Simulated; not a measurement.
# Zn2F12Sn2, PBE: a self-consistent calculation at fixed positions

Program: an electronic-structure code (development build), plane waves with its own PAW datasets. The cell is disordered. It was generated, and needn't be a real material.

## Input

Lengths are in Å, energies in eV and positions fractional. Keys for the starting density, mixing and convergence are left out.

```yaml
crystal:
  lattice:
    - [6.2401, 0.682003, 0.231857]
    - [-0.594788, 6.16083, 0.23122]
    - [0.77243, 0.600475, 5.724492]
  atoms:
    - { symbol: Zn, position: [0.944387, 0.148834, 0.102194] }
    - { symbol: Zn, position: [0.568276, 0.990362, 0.485217] }
    - { symbol: F, position: [0.35516, 0.300522, 0.654342] }
    - { symbol: F, position: [0.256491, 0.226816, 0.31089] }
    - { symbol: F, position: [0.015038, 0.218125, 0.58928] }
    - { symbol: F, position: [0.688665, 0.803086, 0.854612] }
    - { symbol: F, position: [0.223652, 0.759509, 0.588002] }
    - { symbol: F, position: [0.276309, 0.911824, 0.261661] }
    - { symbol: F, position: [0.966178, 0.865477, 0.443879] }
    - { symbol: F, position: [0.411289, 0.971444, 0.919849] }
    - { symbol: F, position: [0.684305, 0.161249, 0.81596] }
    - { symbol: F, position: [0.559372, 0.502598, 0.954224] }
    - { symbol: F, position: [0.988423, 0.926251, 0.76817] }
    - { symbol: F, position: [0.342461, 0.535204, 0.386249] }
    - { symbol: Sn, position: [0.14241, 0.613435, 0.033856] }
    - { symbol: Sn, position: [0.733041, 0.505593, 0.47606] }
kpoints:
  mp_grid: { grid: [3, 3, 3], shift: [0.0, 0.0, 0.5] }
magnetization:
  spin_polarized: false
scf:
  occupations: { method: fermi_dirac }
  lower_state_search: "off"
hamiltonian:
  pseudopotentials: { kind: paw }
  xc: pbe
basis:
  ecutwfc: 420
```

## Result

- Free energy: -28360.1240 eV per cell, -1772.5078 eV per atom (its zero depends on the PAW datasets)
- Energy extrapolated to zero smearing: -28359.8626 eV per cell
- Valence electrons: 136
- k-points at the start of the run: 14
- Spin: not polarised

Electrons near each atom are the smooth valence density's integral over a sphere (radii in Å: Zn 1.40, F 0.96, Sn 1.40). The spheres may overlap, only waves up to 11 Å⁻¹ are summed, and the values aren't ionic charges.

| Atom | Electrons |
|---|---|
| Zn 1 | 10.58 |
| Zn 2 | 10.54 |
| F 3 | 6.52 |
| F 4 | 6.49 |
| F 5 | 6.50 |
| F 6 | 6.48 |
| F 7 | 6.52 |
| F 8 | 6.51 |
| F 9 | 6.56 |
| F 10 | 6.49 |
| F 11 | 6.52 |
| F 12 | 6.52 |
| F 13 | 6.50 |
| F 14 | 6.52 |
| Sn 15 | 11.74 |
| Sn 16 | 11.76 |

Long-wave Fourier components of the smooth valence density, as the integral over the cell of the density times exp(-iG·r), in electrons:

| h k l | d, Å | Re | Im |
|---|---|---|---|
| 1 0 0 | 6.179 | 1.09 | -7.52 |
| 0 1 0 | 6.144 | 11.9 | 2.05 |
| 0 0 1 | 5.667 | -11.5 | 4.59 |
| 1 0 1 | 4.609 | -9.85 | -6.40 |
| 0 1 1 | 4.456 | -1.51 | 8.03 |
| 1 -1 0 | 4.376 | 0.87 | 2.50 |
| 1 1 0 | 4.337 | 11.0 | 2.63 |
| 0 1 -1 | 3.925 | 1.01 | -3.80 |
| 1 1 1 | 3.869 | -3.26 | 1.06 |
| 1 0 -1 | 3.847 | 17.6 | 6.26 |
| 1 -1 1 | 3.528 | -5.18 | 10.3 |
| 1 -1 -1 | 3.403 | -6.95 | 7.35 |
| 1 1 -1 | 3.134 | 15.0 | 1.74 |
| 2 0 0 | 3.090 | -2.53 | -4.36 |

This state isn't known to be the ground state.
